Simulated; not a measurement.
# Ba2YbTaN6, a composed functional: a self-consistent calculation at fixed positions

Program: an electronic-structure code (development build), plane waves with its own PAW datasets. The cell is a known structure type with other elements put in, at an estimated volume. It was generated, and needn't be a real material.

## Input

Lengths are in Å, energies in eV and positions fractional. Keys for the starting density, mixing and convergence are left out.

```yaml
crystal:
  lattice:
    - [0.0, 4.19126734, 4.19126734]
    - [4.19126734, 0.0, 4.19126734]
    - [4.19126734, 4.19126734, 0.0]
  atoms:
    - { symbol: Ba, position: [0.25, 0.25, 0.25] }
    - { symbol: Ba, position: [0.75, 0.75, 0.75] }
    - { symbol: Yb, position: [0.5, 0.5, 0.5] }
    - { symbol: Ta, position: [0.0, 0.0, 0.0] }
    - { symbol: "N", position: [0.763, 0.237, 0.237] }
    - { symbol: "N", position: [0.237, 0.763, 0.237] }
    - { symbol: "N", position: [0.237, 0.763, 0.763] }
    - { symbol: "N", position: [0.763, 0.237, 0.763] }
    - { symbol: "N", position: [0.237, 0.237, 0.763] }
    - { symbol: "N", position: [0.763, 0.763, 0.237] }
kpoints:
  mp_grid: { grid: [4, 4, 4], shift: [0.0, 0.0, 0.0] }
magnetization:
  spin_polarized: false
scf:
  occupations: { method: fermi_dirac }
  lower_state_search: "off"
hamiltonian:
  pseudopotentials: { kind: paw }
  xc: { exchange: pbe, correlation: pbe }
basis:
  ecutwfc: 420
```

## Result

- Free energy: -37931.8227 eV per cell, -3793.1823 eV per atom (its zero depends on the PAW datasets)
- Energy extrapolated to zero smearing: -37931.6353 eV per cell
- Valence electrons: 87
- k-points at the start of the run: 8
- Spin: not polarised

Electrons near each atom are the smooth valence density's integral over a sphere (radii in Å: Ba 1.40, Yb 1.40, Ta 1.40, N 1.02). The spheres may overlap, only waves up to 11 Å⁻¹ are summed, and the values aren't ionic charges.

| Atom | Electrons |
|---|---|
| Ba 1 | 7.42 |
| Ba 2 | 7.42 |
| Yb 3 | 22.56 |
| Ta 4 | 12.32 |
| N 5 | 4.75 |
| N 6 | 4.75 |
| N 7 | 4.75 |
| N 8 | 4.75 |
| N 9 | 4.75 |
| N 10 | 4.75 |

Long-wave Fourier components of the smooth valence density, as its integral over the cell times exp(-iG·r), in electrons:

| h k l | d, Å | Re | Im |
|---|---|---|---|
| 0 0 1 | 4.840 | -8.44 | 0.00 |
| 0 1 0 | 4.840 | -8.44 | 0.00 |
| 1 0 0 | 4.840 | -8.44 | 0.00 |
| 1 1 1 | 4.840 | -8.44 | 0.00 |
| 0 1 1 | 4.191 | 25.4 | 0.00 |
| 1 0 1 | 4.191 | 25.4 | 0.00 |
| 1 1 0 | 4.191 | 25.4 | 0.00 |
| 0 1 -1 | 2.964 | 22.8 | 0.00 |
| 1 0 -1 | 2.964 | 22.8 | 0.00 |
| 1 1 2 | 2.964 | 22.8 | 0.00 |
| 1 2 1 | 2.964 | 22.8 | 0.00 |
| 1 -1 0 | 2.964 | 22.8 | 0.00 |
| 2 1 1 | 2.964 | 22.8 | 0.00 |
| 0 1 2 | 2.527 | -9.80 | 0.00 |

This state isn't known to be the ground state.
